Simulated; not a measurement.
# LaCuB3, a composed functional: a self-consistent calculation at fixed positions

Program: an electronic-structure code (development build), plane waves with its own PAW datasets. The cell is a known structure type with other elements put in, at an estimated volume. It was generated, and needn't be a real material.

## Input

Lengths are in Å, energies in eV and positions fractional. Keys for the starting density, mixing and convergence are left out.

```yaml
crystal:
  lattice:
    - [0.0, 3.77603534, 0.0]
    - [3.77603534, 0.0, 0.0]
    - [1.88801767, 1.88801767, -4.60498828]
  atoms:
    - { symbol: La, position: [0.1336, 0.1336, 0.7328], spin: 0.0 }
    - { symbol: Cu, position: [0.5204, 0.5204, 0.9592], spin: 1.0 }
    - { symbol: B, position: [0.8827, 0.3827, 0.2346], spin: 0.0 }
    - { symbol: B, position: [0.3827, 0.8827, 0.2346], spin: 0.0 }
    - { symbol: B, position: [0.7515, 0.7515, 0.497], spin: 0.0 }
kpoints:
  mp_grid: { grid: [3, 3, 2], shift: [0, 0, 0] }
magnetization:
  spin_polarized: true
scf:
  occupations: { method: fermi_dirac }
hamiltonian:
  pseudopotentials: { kind: paw }
  xc: { exchange: pbe, correlation: pbe, exx: { coeff: 0.449 } }
basis:
  ecutwfc: 420
```

## Result

The hybrid ran on the mesh above. Its free energy and density were then corrected to a 5×5×4 mesh, by adding the change that a PBE run showed between the two meshes.

- Free energy: -13346.0499 eV per cell, -2669.2100 eV per atom (its zero depends on the PAW datasets)
- Valence electrons: 39
- k-points at the start of the run: 8
- Spin: collinear, with every site's spin moment under 0.01 μB

Electrons near each atom are the smooth valence density's integral over a sphere (radii in Å: La 1.40, Cu 1.40, B 1.15). The spheres may overlap, only waves up to 11 Å⁻¹ are summed, and the values aren't ionic charges.

| Atom | Electrons |
|---|---|
| La 1 | 8.23 |
| Cu 2 | 19.16 |
| B 3 | 2.40 |
| B 4 | 2.40 |
| B 5 | 2.55 |

Long-wave Fourier components of the smooth valence density, as its integral over the cell times exp(-iG·r), in electrons:

| h k l | d, Å | Re | Im |
|---|---|---|---|
| 0 0 1 | 4.605 | 13.9 | 6.96 |
| 0 1 0 | 3.494 | -12.1 | -0.06 |
| 0 1 1 | 3.494 | -12.1 | 0.07 |
| 1 0 0 | 3.494 | -12.1 | -0.06 |
| 1 0 1 | 3.494 | -12.1 | 0.07 |
| 1 1 1 | 2.670 | 15.9 | 0.00 |
| 1 -1 0 | 2.670 | 15.9 | 0.00 |
| 0 1 2 | 2.382 | -13.9 | -2.65 |
| 0 1 -1 | 2.382 | -13.9 | 2.65 |
| 1 0 2 | 2.382 | -13.9 | -2.65 |
| 1 0 -1 | 2.382 | -13.9 | 2.65 |
| 1 1 0 | 2.310 | 11.1 | -6.85 |
| 1 1 2 | 2.310 | 11.1 | 6.85 |
| 1 -1 1 | 2.310 | 11.1 | 6.85 |

This state isn't known to be the ground state.
